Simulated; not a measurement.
# Nd2N4Si4, r2SCAN: a self-consistent calculation at fixed positions

Program: an electronic-structure code (development build), plane waves with its own PAW datasets. The cell is a known structure type with other elements put in, at an estimated volume. It was generated, and needn't be a real material.

## Input

Lengths are in Å, energies in eV and positions fractional. Keys for the starting density, mixing and convergence are left out.

```yaml
crystal:
  lattice:
    - [0.0, 7.71937783, 0.0]
    - [3.85968892, 0.0, 0.0]
    - [1.92984496, 1.92984496, -5.07320291]
  atoms:
    - { symbol: Nd, position: [0.0, 0.0, 0.0], spin: 3.0 }
    - { symbol: Nd, position: [0.5, 0.0, 0.0], spin: 3.0 }
    - { symbol: "N", position: [0.375, 0.25, 0.5] }
    - { symbol: "N", position: [0.875, 0.25, 0.5] }
    - { symbol: "N", position: [0.125, 0.75, 0.5] }
    - { symbol: "N", position: [0.625, 0.75, 0.5] }
    - { symbol: Si, position: [0.1903, 0.3806, 0.2388] }
    - { symbol: Si, position: [0.6903, 0.3806, 0.2388] }
    - { symbol: Si, position: [0.3097, 0.6194, 0.7612] }
    - { symbol: Si, position: [0.8097, 0.6194, 0.7612] }
kpoints:
  mp_grid: { grid: [3, 5, 4], shift: [0.0, 0.0, 0.0] }
magnetization:
  spin_polarized: true
scf:
  occupations: { method: fermi_dirac }
hamiltonian:
  pseudopotentials: { kind: paw }
  xc: r2scan
basis:
  ecutwfc: 500
```

## Result

- Free energy: -18778.9803 eV per cell, -1877.8980 eV per atom (its zero depends on the PAW datasets)
- Energy extrapolated to zero smearing: -18778.8500 eV per cell
- Valence electrons: 64
- k-points at the start of the run: 31
- Spin: collinear
- Total spin moment of the cell: about 6.0 μB

Electrons near each atom are the smooth valence density's integral over a sphere (radii in Å: Nd 1.40, N 1.02, Si 1.40). The spheres may overlap, only waves up to 11 Å⁻¹ are summed, and the values aren't ionic charges. The spin moments are the program's own, from other spheres that don't overlap.

| Atom | Electrons | Spin moment, μB |
|---|---|---|
| Nd 1 | 11.64 | 3.30 |
| Nd 2 | 11.64 | 3.30 |
| N 3 | 4.51 | -0.30 |
| N 4 | 4.51 | -0.30 |
| N 5 | 4.51 | -0.30 |
| N 6 | 4.51 | -0.30 |
| Si 7 | 3.26 | 0.02 |
| Si 8 | 3.26 | 0.02 |
| Si 9 | 3.26 | 0.02 |
| Si 10 | 3.26 | 0.02 |

Long-wave Fourier components of the smooth valence density, as its integral over the cell times exp(-iG·r), in electrons:

| h k l | d, Å | Re | Im |
|---|---|---|---|
| 0 0 1 | 5.073 | 4.06 | 0.00 |
| 2 0 1 | 3.607 | 11.3 | 0.00 |
| 0 1 0 | 3.607 | 11.3 | 0.00 |
| 0 1 1 | 3.607 | 11.3 | 0.00 |
| 2 0 0 | 3.607 | 11.3 | 0.00 |
| 2 1 1 | 2.729 | 1.97 | 0.00 |
| 2 -1 0 | 2.729 | 1.98 | 0.00 |
| 2 0 2 | 2.544 | 11.4 | 0.00 |
| 0 1 2 | 2.544 | 11.4 | 0.00 |
| 0 1 -1 | 2.544 | 11.4 | 0.00 |
| 2 0 -1 | 2.544 | 11.5 | 0.00 |
| 0 0 2 | 2.537 | 20.2 | 0.00 |
| 2 1 2 | 2.404 | 20.4 | 0.00 |
| 2 -1 1 | 2.404 | 20.4 | 0.00 |

A later search on this cell and these settings reached a state 3.0 meV per atom lower, so the state above isn't the ground state. An open f shell has many self-consistent states, and a run often ends in a higher one.
